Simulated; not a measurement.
# Si2Mn6C2, r2SCAN: a self-consistent calculation at fixed positions

Program: an electronic-structure code (development build), plane waves with its own PAW datasets. The cell is a known structure type with other elements put in, at an estimated volume. It was generated, and needn't be a real material.

## Input

Lengths are in Å, energies in eV and positions fractional. Keys for the starting density, mixing and convergence are left out.

```yaml
crystal:
  lattice:
    - [0.0, 5.342428, 0.0]
    - [5.342428, 0.0, 0.0]
    - [2.671214, 2.671214, -4.005828]
  atoms:
    - { symbol: Si, position: [0.75, 0.25, 0.5] }
    - { symbol: Si, position: [0.25, 0.75, 0.5] }
    - { symbol: Mn, position: [0.7, 0.2, 0.0] }
    - { symbol: Mn, position: [0.2, 0.3, 0.0] }
    - { symbol: Mn, position: [0.3, 0.8, 0.0] }
    - { symbol: Mn, position: [0.8, 0.7, 0.0] }
    - { symbol: C, position: [0.0, 0.0, 0.0] }
    - { symbol: C, position: [0.5, 0.5, 0.0] }
    - { symbol: Mn, position: [0.25, 0.25, 0.5] }
    - { symbol: Mn, position: [0.75, 0.75, 0.5] }
kpoints:
  mp_grid: { grid: [4, 4, 5], shift: [0.5, 0.5, 0.0] }
magnetization:
  spin_polarized: false
scf:
  occupations: { method: fermi_dirac }
  lower_state_search: "off"
hamiltonian:
  pseudopotentials: { kind: paw }
  xc: r2scan
total_charge: 2
basis:
  ecutwfc: 500
```

## Result

- Free energy: -25232.7993 eV per cell, -2523.2799 eV per atom (its zero depends on the PAW datasets)
- Energy extrapolated to zero smearing: -25232.4939 eV per cell
- Valence electrons: 104
- k-points at the start of the run: 26
- Spin: not polarised

Electrons near each atom are the smooth valence density's integral over a sphere (radii in Å: Si 1.40, Mn 1.40, C 1.06). The spheres may overlap, only waves up to 11 Å⁻¹ are summed, and the values aren't ionic charges.

| Atom | Electrons |
|---|---|
| Si 1 | 3.23 |
| Si 2 | 3.23 |
| Mn 3 | 14.96 |
| Mn 4 | 14.96 |
| Mn 5 | 14.96 |
| Mn 6 | 14.96 |
| C 7 | 4.15 |
| C 8 | 4.15 |
| Mn 9 | 14.73 |
| Mn 10 | 14.73 |

Long-wave Fourier components of the smooth valence density, as its integral over the cell times exp(-iG·r), in electrons:

| h k l | d, Å | Re | Im |
|---|---|---|---|
| 0 0 1 | 4.006 | 26.1 | 0.00 |
| 1 1 1 | 3.778 | 21.1 | 0.00 |
| 1 -1 0 | 3.778 | 21.1 | 0.00 |
| 1 1 0 | 2.748 | -17.6 | 0.00 |
| 1 1 2 | 2.748 | -17.6 | 0.00 |
| 1 -1 1 | 2.748 | -17.6 | 0.00 |
| 1 -1 -1 | 2.748 | -17.6 | 0.00 |
| 0 2 1 | 2.671 | -6.44 | 0.00 |
| 2 0 1 | 2.671 | -6.44 | 0.00 |
| 1 2 1 | 2.290 | 19.0 | 0.00 |
| 1 2 2 | 2.290 | 19.0 | 0.00 |
| 1 -2 0 | 2.290 | -19.0 | 0.00 |
| 1 -2 -1 | 2.290 | -19.0 | 0.00 |
| 2 1 1 | 2.290 | -19.0 | 0.00 |

This state isn't known to be the ground state.
